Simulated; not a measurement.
# BaMoP2O8, PBE: a self-consistent calculation at fixed positions

Program: an electronic-structure code (development build), plane waves with its own PAW datasets. The cell is a slab in vacuum. It was generated, and needn't be a real material.

## Input

Lengths are in Å, energies in eV and positions fractional. Keys for the starting density, mixing and convergence are left out.

```yaml
crystal:
  lattice:
    - [4.924152, 0.0, 0.0]
    - [-2.125629, -9.233597, 0.0]
    - [0.0, 0.0, 20.35716583]
  atoms:
    - { symbol: Ba, position: [0.157961, 0.940829, 0.47107621] }
    - { symbol: Mo, position: [0.381106, 0.303946, 0.55884045] }
    - { symbol: P, position: [0.443656, 0.621033, 0.48485837] }
    - { symbol: P, position: [0.838613, 0.248609, 0.4435328] }
    - { symbol: O, position: [0.406605, 0.514158, 0.54947381] }
    - { symbol: O, position: [0.137349, 0.20634, 0.48061568] }
    - { symbol: O, position: [0.378763, 0.08802, 0.58245661] }
    - { symbol: O, position: [0.134857, 0.641584, 0.45919449] }
    - { symbol: O, position: [0.583214, 0.55381, 0.41754339] }
    - { symbol: O, position: [0.721911, 0.318758, 0.50790719] }
    - { symbol: O, position: [0.640437, 0.770951, 0.50238332] }
    - { symbol: O, position: [0.720522, 0.090985, 0.42692087] }
kpoints:
  mp_grid: { grid: [4, 2, 1], shift: [0.0, 0.0, 0.0] }
magnetization:
  spin_polarized: false
scf:
  occupations: { method: fermi_dirac, width: 0.0142 }
  lower_state_search: "off"
hamiltonian:
  pseudopotentials: { kind: paw }
  xc: pbe
efield:
  axis: 3
  dipole_correction: true
  amplitude: 0.129
basis:
  ecutwfc: 420
```

## Result

- Free energy: -16954.5641 eV per cell, -1412.8803 eV per atom (its zero depends on the PAW datasets)
- Energy extrapolated to zero smearing: -16954.5546 eV per cell
- Valence electrons: 82
- k-points at the start of the run: 6
- Spin: not polarised

Electrons near each atom are the smooth valence density's integral over a sphere (radii in Å: Ba 1.40, Mo 1.40, P 1.39, O 0.95). The spheres may overlap, only waves up to 11 Å⁻¹ are summed, and the values aren't ionic charges.

| Atom | Electrons |
|---|---|
| Ba 1 | 7.31 |
| Mo 2 | 12.59 |
| P 3 | 7.77 |
| P 4 | 6.99 |
| O 5 | 5.78 |
| O 6 | 5.68 |
| O 7 | 5.42 |
| O 8 | 5.62 |
| O 9 | 5.51 |
| O 10 | 5.78 |
| O 11 | 5.77 |
| O 12 | 5.83 |

Long-wave Fourier components of the smooth valence density, as its integral over the cell times exp(-iG·r), in electrons:

| h k l | d, Å | Re | Im |
|---|---|---|---|
| 0 0 1 | 20.357 | -76.8 | -1.72 |
| 0 0 2 | 10.179 | 62.6 | 3.08 |
| 0 1 0 | 9.234 | -4.63 | -14.4 |
| 0 1 1 | 8.409 | 9.63 | 12.5 |
| 0 1 -1 | 8.409 | -0.57 | 13.4 |
| 0 1 2 | 6.839 | -13.3 | -7.54 |
| 0 1 -2 | 6.839 | 4.89 | -10.4 |
| 0 0 3 | 6.786 | -43.1 | -3.83 |
| 0 1 3 | 5.468 | 14.9 | 0.49 |
| 0 1 -3 | 5.468 | -7.65 | 6.79 |
| 0 0 4 | 5.089 | 22.9 | 3.95 |
| 1 0 0 | 4.799 | -17.1 | -7.88 |
| 1 -1 0 | 4.713 | 12.2 | -2.49 |
| 1 0 1 | 4.671 | 22.3 | 1.88 |

This state isn't known to be the ground state.
